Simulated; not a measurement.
# Fe2Se8Sc4, r2SCAN +U: a self-consistent calculation at fixed positions

Program: an electronic-structure code (development build), plane waves with its own PAW datasets. The cell is a known structure type with other elements put in, then strained and with its atoms displaced. It was generated, and needn't be a real material.

## Input

Lengths are in Å, energies in eV and positions fractional. Keys for the starting density, mixing and convergence are left out.

```yaml
crystal:
  lattice:
    - [0.001187, 5.474197, 5.496739]
    - [5.479552, 0.003197, 5.494729]
    - [5.4838, 5.476435, -0.001051]
  atoms:
    - { symbol: Fe, position: [0.113116, 0.133166, 0.106991] }
    - { symbol: Fe, position: [0.829892, 0.884188, 0.897806] }
    - { symbol: Se, position: [0.245886, 0.24646, 0.257341] }
    - { symbol: Se, position: [0.244749, 0.717154, 0.75238] }
    - { symbol: Se, position: [0.226049, 0.261873, 0.739469] }
    - { symbol: Se, position: [0.719312, 0.254867, 0.764909] }
    - { symbol: Se, position: [0.730211, 0.267792, 0.271262] }
    - { symbol: Se, position: [0.739135, 0.778478, 0.744015] }
    - { symbol: Se, position: [0.265874, 0.708162, 0.260027] }
    - { symbol: Se, position: [0.689345, 0.751059, 0.299677] }
    - { symbol: Sc, position: [0.521161, 0.49483, 0.494865] }
    - { symbol: Sc, position: [0.009983, 0.520729, 0.484006] }
    - { symbol: Sc, position: [0.53035, 0.478577, 0.98837] }
    - { symbol: Sc, position: [0.479827, 0.021924, 0.457323] }
kpoints:
  mp_grid: { grid: [3, 3, 3], shift: [0.5, 0.0, 0.0] }
magnetization:
  spin_polarized: false
scf:
  occupations: { method: methfessel_paxton, width: 0.0722 }
  lower_state_search: "off"
hamiltonian:
  pseudopotentials: { kind: paw }
  xc: r2scan
  hubbard:
    projectors: all-electron-ortho-atomic
    sites: [{ species: Fe, l: d, u_eff: 3.01 }]
basis:
  ecutwfc: 500
```

## Result

- Free energy: -61369.8318 eV per cell, -4383.5594 eV per atom (its zero depends on the PAW datasets)
- Energy extrapolated to zero smearing: -61369.8318 eV per cell
- Valence electrons: 204
- k-points at the start of the run: 14
- Spin: not polarised

Electrons near each atom are the smooth valence density's integral over a sphere (radii in Å: Fe 1.40, Se 1.40, Sc 1.40). The spheres may overlap, only waves up to 11 Å⁻¹ are summed, and the values aren't ionic charges.

| Atom | Electrons |
|---|---|
| Fe 1 | 15.22 |
| Fe 2 | 15.42 |
| Se 3 | 15.25 |
| Se 4 | 15.07 |
| Se 5 | 15.20 |
| Se 6 | 15.29 |
| Se 7 | 15.27 |
| Se 8 | 15.21 |
| Se 9 | 15.22 |
| Se 10 | 15.38 |
| Sc 11 | 9.78 |
| Sc 12 | 9.50 |
| Sc 13 | 9.48 |
| Sc 14 | 9.63 |

Eigenvalues of the Hubbard occupation matrices (for one spin):

- Fe 1 3d: 0.14 0.17 0.98 0.99 0.99
- Fe 2 3d: 0.15 0.21 0.97 0.98 0.99

Long-wave Fourier components of the smooth valence density, as its integral over the cell times exp(-iG·r), in electrons:

| h k l | d, Å | Re | Im |
|---|---|---|---|
| 0 0 1 | 6.335 | -3.22 | -2.41 |
| 1 1 1 | 6.333 | -6.15 | 0.01 |
| 1 0 0 | 6.331 | -9.69 | 3.17 |
| 0 1 0 | 6.328 | -4.88 | -3.59 |
| 1 1 0 | 5.496 | -2.31 | 2.85 |
| 0 1 1 | 5.481 | 3.55 | -3.33 |
| 1 0 1 | 5.474 | 0.02 | 7.23 |
| 1 0 -1 | 3.882 | 27.3 | -2.95 |
| 1 2 1 | 3.880 | -24.7 | -1.90 |
| 2 1 1 | 3.879 | -22.1 | -20.3 |
| 0 1 -1 | 3.878 | 26.3 | -6.07 |
| 1 1 2 | 3.875 | -24.0 | -7.01 |
| 1 -1 0 | 3.871 | 24.4 | 11.5 |
| 1 1 -1 | 3.313 | 37.1 | 0.81 |

This state isn't known to be the ground state.
